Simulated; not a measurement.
# LiBC4N4, PBE: a self-consistent calculation at fixed positions

Program: an electronic-structure code (development build), plane waves with its own PAW datasets. The cell is disordered. It was generated, and needn't be a real material.

## Input

Lengths are in Å, energies in eV and positions fractional. Keys for the starting density, mixing and convergence are left out.

```yaml
crystal:
  lattice:
    - [5.919089, -0.632394, 0.885534]
    - [-0.792065, 5.929989, 0.479524]
    - [1.906169, -0.236751, 5.582124]
  atoms:
    - { symbol: Li, position: [0.755131, 0.912454, 0.004147] }
    - { symbol: B, position: [0.916988, 0.246862, 0.451228] }
    - { symbol: C, position: [0.240164, 0.262174, 0.638461] }
    - { symbol: C, position: [0.112337, 0.641892, 0.637775] }
    - { symbol: C, position: [0.925069, 0.815563, 0.390597] }
    - { symbol: C, position: [0.667227, 0.390697, 0.105781] }
    - { symbol: "N", position: [0.471278, 0.956796, 0.629661] }
    - { symbol: "N", position: [0.169128, 0.515872, 0.028561] }
    - { symbol: "N", position: [0.318293, 0.101316, 0.058957] }
    - { symbol: "N", position: [0.607865, 0.490068, 0.724382] }
kpoints:
  mp_grid: { grid: [4, 3, 4], shift: [0.0, 0.5, 0.5] }
magnetization:
  spin_polarized: false
scf:
  occupations: { method: fermi_dirac }
  lower_state_search: "off"
hamiltonian:
  pseudopotentials: { kind: paw }
  xc: pbe
basis:
  ecutwfc: 420
```

## Result

- Free energy: -2854.0276 eV per cell, -285.4028 eV per atom (its zero depends on the PAW datasets)
- Energy extrapolated to zero smearing: -2853.8717 eV per cell
- Valence electrons: 42
- k-points at the start of the run: 24
- Spin: not polarised

Electrons near each atom are the smooth valence density's integral over a sphere (radii in Å: Li 1.40, B 1.15, C 1.06, N 1.02). The spheres may overlap, only waves up to 11 Å⁻¹ are summed, and the values aren't ionic charges.

| Atom | Electrons |
|---|---|
| Li 1 | 2.14 |
| B 2 | 1.80 |
| C 3 | 2.83 |
| C 4 | 2.84 |
| C 5 | 2.86 |
| C 6 | 2.83 |
| N 7 | 4.08 |
| N 8 | 4.05 |
| N 9 | 4.06 |
| N 10 | 4.07 |

Long-wave Fourier components of the smooth valence density, as its integral over the cell times exp(-iG·r), in electrons:

| h k l | d, Å | Re | Im |
|---|---|---|---|
| 0 1 0 | 5.816 | -2.58 | -2.10 |
| 0 0 1 | 5.207 | 0.72 | 5.28 |
| 1 0 0 | 5.176 | -1.58 | -3.60 |
| 1 0 1 | 5.048 | -0.15 | -7.14 |
| 1 -1 0 | 4.450 | -0.52 | -4.62 |
| 0 1 1 | 4.112 | -3.32 | -5.29 |
| 1 -1 1 | 4.092 | -0.14 | -1.45 |
| 0 1 -1 | 3.683 | -1.56 | -0.34 |
| 1 1 1 | 3.583 | 1.27 | 0.15 |
| 1 1 0 | 3.466 | -5.28 | 2.32 |
| 1 0 -1 | 3.026 | -2.77 | 2.82 |
| 1 0 2 | 2.950 | -1.95 | 2.59 |
| 1 -1 -1 | 2.948 | 1.01 | 0.44 |
| 2 0 1 | 2.933 | -3.92 | -0.28 |

This state isn't known to be the ground state.
